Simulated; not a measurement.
# Tl2Dy4Cl2O6, PBE: a self-consistent calculation at fixed positions

Program: an electronic-structure code (development build), plane waves with its own PAW datasets. The cell is a known structure type with other elements put in, at an estimated volume. It was generated, and needn't be a real material.

## Input

Lengths are in Å, energies in eV and positions fractional. Keys for the starting density, mixing and convergence are left out.

```yaml
crystal:
  lattice:
    - [3.853698, 0.0, 0.0]
    - [-1.926849, 3.337402, 0.0]
    - [0.0, 0.0, 18.487742]
  atoms:
    - { symbol: Tl, position: [0.66667, 0.33333, 0.75] }
    - { symbol: Tl, position: [0.33333, 0.66667, 0.25] }
    - { symbol: Dy, position: [0.33333, 0.66667, 0.60842] }
    - { symbol: Dy, position: [0.66667, 0.33333, 0.10842] }
    - { symbol: Dy, position: [0.33333, 0.66667, 0.89158] }
    - { symbol: Dy, position: [0.66667, 0.33333, 0.39158] }
    - { symbol: Cl, position: [0.0, 0.0, 0.5] }
    - { symbol: Cl, position: [0.0, 0.0, 0.0] }
    - { symbol: O, position: [0.66667, 0.33333, 0.6353] }
    - { symbol: O, position: [0.33333, 0.66667, 0.1353] }
    - { symbol: O, position: [0.66667, 0.33333, 0.8647] }
    - { symbol: O, position: [0.33333, 0.66667, 0.3647] }
    - { symbol: O, position: [0.33333, 0.66667, 0.75] }
    - { symbol: O, position: [0.66667, 0.33333, 0.25] }
kpoints:
  mp_grid: { grid: [5, 5, 1], shift: [0.0, 0.0, 0.5] }
magnetization:
  spin_polarized: false
scf:
  occupations: { method: fermi_dirac }
  lower_state_search: "off"
hamiltonian:
  pseudopotentials: { kind: paw }
  xc: pbe
basis:
  ecutwfc: 420
```

## Result

- Free energy: -70872.9620 eV per cell, -5062.3544 eV per atom (its zero depends on the PAW datasets)
- Energy extrapolated to zero smearing: -70871.3721 eV per cell
- Valence electrons: 156
- k-points at the start of the run: 5
- Spin: not polarised

Electrons near each atom are the smooth valence density's integral over a sphere (radii in Å: Tl 1.40, Dy 1.40, Cl 1.28, O 0.95). The spheres may overlap, only waves up to 11 Å⁻¹ are summed, and the values aren't ionic charges.

| Atom | Electrons |
|---|---|
| Tl 1 | 11.55 |
| Tl 2 | 11.55 |
| Dy 3 | 18.01 |
| Dy 4 | 18.01 |
| Dy 5 | 18.01 |
| Dy 6 | 18.01 |
| Cl 7 | 6.29 |
| Cl 8 | 6.29 |
| O 9 | 5.73 |
| O 10 | 5.73 |
| O 11 | 5.73 |
| O 12 | 5.73 |
| O 13 | 5.65 |
| O 14 | 5.65 |

Long-wave Fourier components of the smooth valence density, as its integral over the cell times exp(-iG·r), in electrons:

| h k l | d, Å | Re | Im |
|---|---|---|---|
| 0 0 2 | 9.244 | -10.2 | 0.00 |
| 0 0 4 | 4.622 | -38.9 | 0.00 |
| 1 0 0 | 3.337 | -41.4 | 0.00 |
| 1 -1 0 | 3.337 | -41.4 | 0.00 |
| 0 1 0 | 3.337 | -41.4 | 0.00 |
| 1 0 1 | 3.284 | 12.1 | 0.00 |
| 1 0 -1 | 3.284 | -12.1 | 0.00 |
| 1 -1 1 | 3.284 | -12.1 | 0.00 |
| 1 -1 -1 | 3.284 | 12.1 | 0.00 |
| 0 1 1 | 3.284 | -12.1 | 0.00 |
| 0 1 -1 | 3.284 | 12.1 | 0.00 |
| 0 1 2 | 3.139 | 15.2 | 0.00 |
| 0 1 -2 | 3.139 | 15.2 | 0.00 |
| 1 0 2 | 3.139 | 15.2 | 0.00 |

This state isn't known to be the ground state.
